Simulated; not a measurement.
# V2Br6, a composed functional: a self-consistent calculation at fixed positions

Program: an electronic-structure code (development build), plane waves with its own PAW datasets. The cell is a known structure type with other elements put in, then strained and with its atoms displaced. It was generated, and needn't be a real material.

## Input

Lengths are in Å, energies in eV and positions fractional. Keys for the starting density, mixing and convergence are left out.

```yaml
crystal:
  lattice:
    - [3.649992, 6.24406, -0.046814]
    - [-3.961552, 6.42394, -0.007295]
    - [-0.021874, -0.017291, 4.376206]
  atoms:
    - { symbol: V, position: [0.30698, 0.333604, 0.220876] }
    - { symbol: V, position: [0.661959, 0.677319, 0.749101] }
    - { symbol: Br, position: [0.364918, 0.904987, 0.251184] }
    - { symbol: Br, position: [0.07103, 0.299428, 0.741443] }
    - { symbol: Br, position: [0.735539, 0.367922, 0.29062] }
    - { symbol: Br, position: [0.592173, 0.104969, 0.742597] }
    - { symbol: Br, position: [0.939382, 0.678114, 0.174387] }
    - { symbol: Br, position: [0.291123, 0.639263, 0.686128] }
kpoints:
  mp_grid: { grid: [3, 3, 4], shift: [0.5, 0.0, 0.0] }
magnetization:
  spin_polarized: false
scf:
  occupations: { method: fermi_dirac, width: 0.0209 }
  lower_state_search: "off"
hamiltonian:
  pseudopotentials: { kind: paw }
  xc:
    exchange: { pbe: { weight: 1.0, kappa: 0.705, mu: 0.1657 } }
    correlation: lda
basis:
  ecutwfc: 420
```

## Result

- Free energy: -22593.1424 eV per cell, -2824.1428 eV per atom (its zero depends on the PAW datasets)
- Energy extrapolated to zero smearing: -22593.1232 eV per cell
- Valence electrons: 68
- k-points at the start of the run: 19
- Spin: not polarised

Electrons near each atom are the smooth valence density's integral over a sphere (radii in Å: V 1.40, Br 1.40). The spheres may overlap, only waves up to 11 Å⁻¹ are summed, and the values aren't ionic charges.

| Atom | Electrons |
|---|---|
| V 1 | 11.50 |
| V 2 | 11.48 |
| Br 3 | 6.01 |
| Br 4 | 6.04 |
| Br 5 | 6.02 |
| Br 6 | 6.01 |
| Br 7 | 6.06 |
| Br 8 | 6.02 |

Long-wave Fourier components of the smooth valence density, as its integral over the cell times exp(-iG·r), in electrons:

| h k l | d, Å | Re | Im |
|---|---|---|---|
| 0 1 0 | 6.662 | -13.4 | -0.07 |
| 1 0 0 | 6.384 | -10.0 | -2.32 |
| 1 1 0 | 6.328 | -14.2 | -2.47 |
| 0 0 1 | 4.376 | 0.47 | 0.44 |
| 1 -1 0 | 3.802 | 6.12 | 1.45 |
| 1 2 0 | 3.767 | 11.2 | 1.46 |
| 0 1 1 | 3.665 | -10.5 | 0.87 |
| 0 1 -1 | 3.650 | 10.3 | -0.99 |
| 1 0 -1 | 3.632 | 12.8 | 2.16 |
| 2 1 0 | 3.616 | 10.2 | 1.63 |
| 1 1 -1 | 3.614 | -13.0 | 2.23 |
| 1 0 1 | 3.587 | -9.74 | -3.11 |
| 1 1 1 | 3.585 | 4.48 | 2.68 |
| 0 2 0 | 3.331 | -13.3 | -0.08 |

This state isn't known to be the ground state.
